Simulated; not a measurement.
# O6Na2Tl2, r2SCAN: a self-consistent calculation at fixed positions

Program: an electronic-structure code (development build), plane waves with its own PAW datasets. The cell is a known structure type with other elements put in, then strained and with its atoms displaced. It was generated, and needn't be a real material.

## Input

Lengths are in Å, energies in eV and positions fractional. Keys for the starting density, mixing and convergence are left out.

```yaml
crystal:
  lattice:
    - [2.778733, 4.760676, 0.084741]
    - [-2.763143, 4.751675, 0.036984]
    - [-2.722472, 1.648385, 5.392201]
  atoms:
    - { symbol: O, position: [0.459559, 0.780844, 0.295858] }
    - { symbol: O, position: [0.836337, 0.127115, 0.310112] }
    - { symbol: O, position: [0.059034, 0.52934, 0.269704] }
    - { symbol: O, position: [0.574288, 0.248946, 0.684151] }
    - { symbol: O, position: [0.195277, 0.825005, 0.731342] }
    - { symbol: O, position: [0.933209, 0.499558, 0.687837] }
    - { symbol: Na, position: [0.370266, 0.295131, 0.071737] }
    - { symbol: Na, position: [0.641155, 0.749419, 0.900145] }
    - { symbol: Tl, position: [0.172559, 0.667322, 0.494405] }
    - { symbol: Tl, position: [0.808821, 0.335981, 0.522937] }
kpoints:
  mp_grid: { grid: [4, 5, 4], shift: [0.5, 0.0, 0.0] }
magnetization:
  spin_polarized: false
scf:
  occupations: { method: methfessel_paxton, width: 0.2875 }
  lower_state_search: "off"
hamiltonian:
  pseudopotentials: { kind: paw }
  xc: r2scan
basis:
  ecutwfc: 500
```

## Result

- Free energy: -29291.2091 eV per cell, -2929.1209 eV per atom (its zero depends on the PAW datasets)
- Energy extrapolated to zero smearing: -29291.1981 eV per cell
- Valence electrons: 80
- k-points at the start of the run: 40
- Spin: not polarised

Electrons near each atom are the smooth valence density's integral over a sphere (radii in Å: O 0.95, Na 1.40, Tl 1.40). The spheres may overlap, only waves up to 11 Å⁻¹ are summed, and the values aren't ionic charges.

| Atom | Electrons |
|---|---|
| O 1 | 5.61 |
| O 2 | 5.62 |
| O 3 | 5.50 |
| O 4 | 5.86 |
| O 5 | 5.55 |
| O 6 | 5.68 |
| Na 7 | 8.35 |
| Na 8 | 8.30 |
| Tl 9 | 11.90 |
| Tl 10 | 12.34 |

Long-wave Fourier components of the smooth valence density, as its integral over the cell times exp(-iG·r), in electrons:

| h k l | d, Å | Re | Im |
|---|---|---|---|
| 0 0 1 | 5.394 | -16.1 | 2.01 |
| 1 0 0 | 4.631 | 2.25 | 1.66 |
| 0 1 1 | 4.583 | 4.58 | -0.60 |
| 1 1 0 | 4.531 | 4.72 | 2.87 |
| 1 1 1 | 4.146 | -15.2 | 2.21 |
| 0 1 0 | 4.120 | -14.2 | 2.18 |
| 1 0 -1 | 4.075 | -10.4 | -1.95 |
| 1 0 1 | 3.135 | -18.5 | -3.10 |
| 0 1 2 | 3.085 | -22.0 | 1.88 |
| 1 1 -1 | 3.043 | -19.6 | 0.24 |
| 1 -1 -1 | 2.771 | 12.7 | 2.94 |
| 2 1 0 | 2.755 | 16.8 | 0.08 |
| 1 2 1 | 2.748 | 9.92 | -3.05 |
| 1 1 2 | 2.707 | 9.96 | 1.99 |

This state isn't known to be the ground state.
